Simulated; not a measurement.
# ZnCuF3, a composed functional: a self-consistent calculation at fixed positions

Program: an electronic-structure code (development build), plane waves with its own PAW datasets. The cell is a known structure type with other elements put in, then strained and with its atoms displaced. It was generated, and needn't be a real material.

## Input

Lengths are in Å, energies in eV and positions fractional. Keys for the starting density, mixing and convergence are left out.

```yaml
crystal:
  lattice:
    - [3.805661, 0.051217, 0.036172]
    - [0.051217, 3.831817, 0.044441]
    - [0.036172, 0.044441, 3.884215]
  atoms:
    - { symbol: Zn, position: [0.516653, 0.447707, 0.48623] }
    - { symbol: Cu, position: [0.003909, 0.961838, 0.983898] }
    - { symbol: F, position: [0.529728, 0.546974, 0.9932] }
    - { symbol: F, position: [0.025773, 0.483011, 0.490688] }
    - { symbol: F, position: [0.538411, 0.035405, 0.514428] }
kpoints:
  mp_grid: { grid: [3, 3, 3], shift: [0, 0, 0] }
magnetization:
  spin_polarized: false
scf:
  occupations: { method: fermi_dirac, width: 0.0121 }
hamiltonian:
  pseudopotentials: { kind: paw }
  xc:
    exchange: pbe
    correlation: pbe
    exx: { coeff: 0.338, omega: 0.172 }
basis:
  ecutwfc: 420
```

## Result

The hybrid ran on the mesh above. Its free energy and density were then corrected to a 5×5×5 mesh, by adding the change that a PBE run showed between the two meshes.

- Free energy: -12366.1375 eV per cell, -2473.2275 eV per atom (its zero depends on the PAW datasets)
- Valence electrons: 52
- k-points at the start of the run: 14
- Spin: not polarised

Electrons near each atom are the smooth valence density's integral over a sphere (radii in Å: Zn 1.40, Cu 1.40, F 0.96). The spheres may overlap, only waves up to 11 Å⁻¹ are summed, and the values aren't ionic charges.

| Atom | Electrons |
|---|---|
| Zn 1 | 13.29 |
| Cu 2 | 17.83 |
| F 3 | 6.78 |
| F 4 | 6.82 |
| F 5 | 6.95 |

Long-wave Fourier components of the smooth valence density, as its integral over the cell times exp(-iG·r), in electrons:

| h k l | d, Å | Re | Im |
|---|---|---|---|
| 0 0 1 | 3.883 | 0.44 | 1.27 |
| 0 1 0 | 3.830 | 0.65 | 0.56 |
| 1 0 0 | 3.804 | 0.73 | 2.20 |
| 0 1 1 | 2.758 | 15.8 | 11.8 |
| 1 0 1 | 2.743 | 16.6 | 0.52 |
| 1 1 0 | 2.736 | 16.3 | 5.03 |
| 0 1 -1 | 2.696 | 16.7 | 6.53 |
| 1 0 -1 | 2.693 | 16.7 | -1.73 |
| 1 -1 0 | 2.664 | 15.6 | -4.95 |
| 1 1 1 | 2.268 | 17.8 | -2.57 |
| 1 1 -1 | 2.206 | 17.9 | -3.91 |
| 1 -1 -1 | 2.200 | 18.6 | -1.78 |
| 1 -1 1 | 2.194 | 18.8 | -0.38 |
| 0 0 2 | 1.942 | 29.1 | 3.48 |

This state isn't known to be the ground state.
